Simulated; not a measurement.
# Zn, PBE: a self-consistent calculation at fixed positions

Program: an electronic-structure code (development build), plane waves with its own PAW datasets. The system is an isolated atom, molecule or cluster in a periodic box.

## Input

Lengths are in Å, energies in eV and positions fractional. Keys for the starting density, mixing and convergence are left out.

```yaml
crystal:
  lattice:
    - [10.942424, 0.0, 0.0]
    - [0.0, 8.377602, 0.0]
    - [0.0, 0.0, 10.314393]
  atoms:
    - { symbol: Zn, position: [0.270705, 0.58526, 0.344514] }
kpoints:
  mp_grid: { grid: [1, 1, 1], shift: [0.0, 0.0, 0.0] }
magnetization:
  spin_polarized: false
scf:
  occupations: { method: gaussian, width: 0.032 }
  lower_state_search: "off"
hamiltonian:
  pseudopotentials: { kind: paw }
  xc: pbe
basis:
  ecutwfc: 420
```

## Result

- Free energy: -3317.9282 eV per cell, -3317.9282 eV per atom (its zero depends on the PAW datasets)
- Energy extrapolated to zero smearing: -3317.9282 eV per cell
- Valence electrons: 12
- k-points at the start of the run: 1
- Spin: not polarised

Electrons near each atom are the smooth valence density's integral over a sphere (radii in Å: Zn 1.40). The spheres may overlap, only waves up to 11 Å⁻¹ are summed, and the values aren't ionic charges.

| Atom | Electrons |
|---|---|
| Zn 1 | 10.82 |

Long-wave Fourier components of the smooth valence density, as its integral over the cell times exp(-iG·r), in electrons:

| h k l | d, Å | Re | Im |
|---|---|---|---|
| 1 0 0 | 10.942 | -1.50 | -11.5 |
| 0 0 1 | 10.314 | -6.46 | -9.57 |
| 0 1 0 | 8.378 | -9.73 | 5.78 |
| 1 0 1 | 7.506 | -8.37 | 7.40 |
| 1 0 -1 | 7.506 | 9.99 | 5.00 |
| 1 1 0 | 6.652 | 6.77 | 8.62 |
| 1 -1 0 | 6.652 | -4.33 | 10.1 |
| 0 1 1 | 6.503 | 9.88 | 4.67 |
| 0 1 -1 | 6.503 | 0.64 | -10.9 |
| 1 1 1 | 5.590 | 3.25 | -10.1 |
| 1 1 -1 | 5.590 | -10.6 | 0.76 |
| 1 -1 1 | 5.590 | 10.4 | -1.99 |
| 1 -1 -1 | 5.590 | -5.73 | -8.92 |
| 2 0 0 | 5.471 | -10.2 | 2.71 |

This state isn't known to be the ground state.
